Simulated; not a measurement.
# Rh6P4Mg, a composed functional: a self-consistent calculation at fixed positions

Program: an electronic-structure code (development build), plane waves with its own PAW datasets. The cell matches entry 1522253 of the Crystallography Open Database, at 1.028 times its volume per atom.

## Input

Lengths are in Å, energies in eV and positions fractional. Keys for the starting density, mixing and convergence are left out.

```yaml
crystal:
  lattice:
    - [3.546992, 6.143568, 0.0]
    - [-3.546992, 6.143568, 0.0]
    - [0.0, 0.0, 3.551534]
  atoms:
    - { symbol: Rh, position: [0.1925, 0.615, 0.5] }
    - { symbol: Rh, position: [0.615, 0.1925, 0.5] }
    - { symbol: Rh, position: [0.1925, 0.1925, 0.5] }
    - { symbol: Rh, position: [0.5344, 0.9312, 0.0] }
    - { symbol: Rh, position: [0.9312, 0.5344, 0.0] }
    - { symbol: Rh, position: [0.5344, 0.5344, 0.0] }
    - { symbol: P, position: [0.3333, 0.3334, 0.0] }
    - { symbol: Mg, position: [0.0, 0.0, 0.0] }
    - { symbol: P, position: [0.814, 0.372, 0.5] }
    - { symbol: P, position: [0.372, 0.814, 0.5] }
    - { symbol: P, position: [0.814, 0.814, 0.5] }
kpoints:
  mp_grid: { grid: [3, 3, 5], shift: [0.0, 0.0, 0.0] }
magnetization:
  spin_polarized: false
scf:
  occupations: { method: fermi_dirac }
  lower_state_search: "off"
hamiltonian:
  pseudopotentials: { kind: paw }
  xc: { exchange: { pbe: 0.43, b88: 0.57 }, correlation: lyp }
basis:
  ecutwfc: 420
```

## Result

- Free energy: -43424.3658 eV per cell, -3947.6696 eV per atom (its zero depends on the PAW datasets)
- Energy extrapolated to zero smearing: -43424.2826 eV per cell
- Valence electrons: 132
- k-points at the start of the run: 12
- Spin: not polarised

Electrons near each atom are the smooth valence density's integral over a sphere (radii in Å: Rh 1.40, P 1.39, Mg 1.40). The spheres may overlap, only waves up to 11 Å⁻¹ are summed, and the values aren't ionic charges.

| Atom | Electrons |
|---|---|
| Rh 1 | 16.60 |
| Rh 2 | 16.60 |
| Rh 3 | 16.60 |
| Rh 4 | 16.53 |
| Rh 5 | 16.53 |
| Rh 6 | 16.53 |
| P 7 | 5.18 |
| Mg 8 | 8.91 |
| P 9 | 5.07 |
| P 10 | 5.07 |
| P 11 | 5.07 |

Long-wave Fourier components of the smooth valence density, as its integral over the cell times exp(-iG·r), in electrons:

| h k l | d, Å | Re | Im |
|---|---|---|---|
| 0 1 0 | 6.144 | -9.08 | -4.43 |
| 1 0 0 | 6.144 | -9.08 | -4.44 |
| 1 1 0 | 6.144 | -9.08 | 4.44 |
| 0 0 1 | 3.551 | 2.77 | 0.00 |
| 1 2 0 | 3.547 | -8.67 | 0.00 |
| 1 -1 0 | 3.547 | -8.67 | 0.00 |
| 2 1 0 | 3.547 | -8.67 | 0.00 |
| 0 1 1 | 3.075 | -5.04 | 18.8 |
| 0 1 -1 | 3.075 | -5.04 | 18.8 |
| 1 0 1 | 3.075 | -5.04 | 18.8 |
| 1 0 -1 | 3.075 | -5.04 | 18.8 |
| 1 1 1 | 3.075 | -5.04 | -18.8 |
| 1 1 -1 | 3.075 | -5.04 | -18.8 |
| 0 2 0 | 3.072 | 15.4 | -20.1 |

This state isn't known to be the ground state.
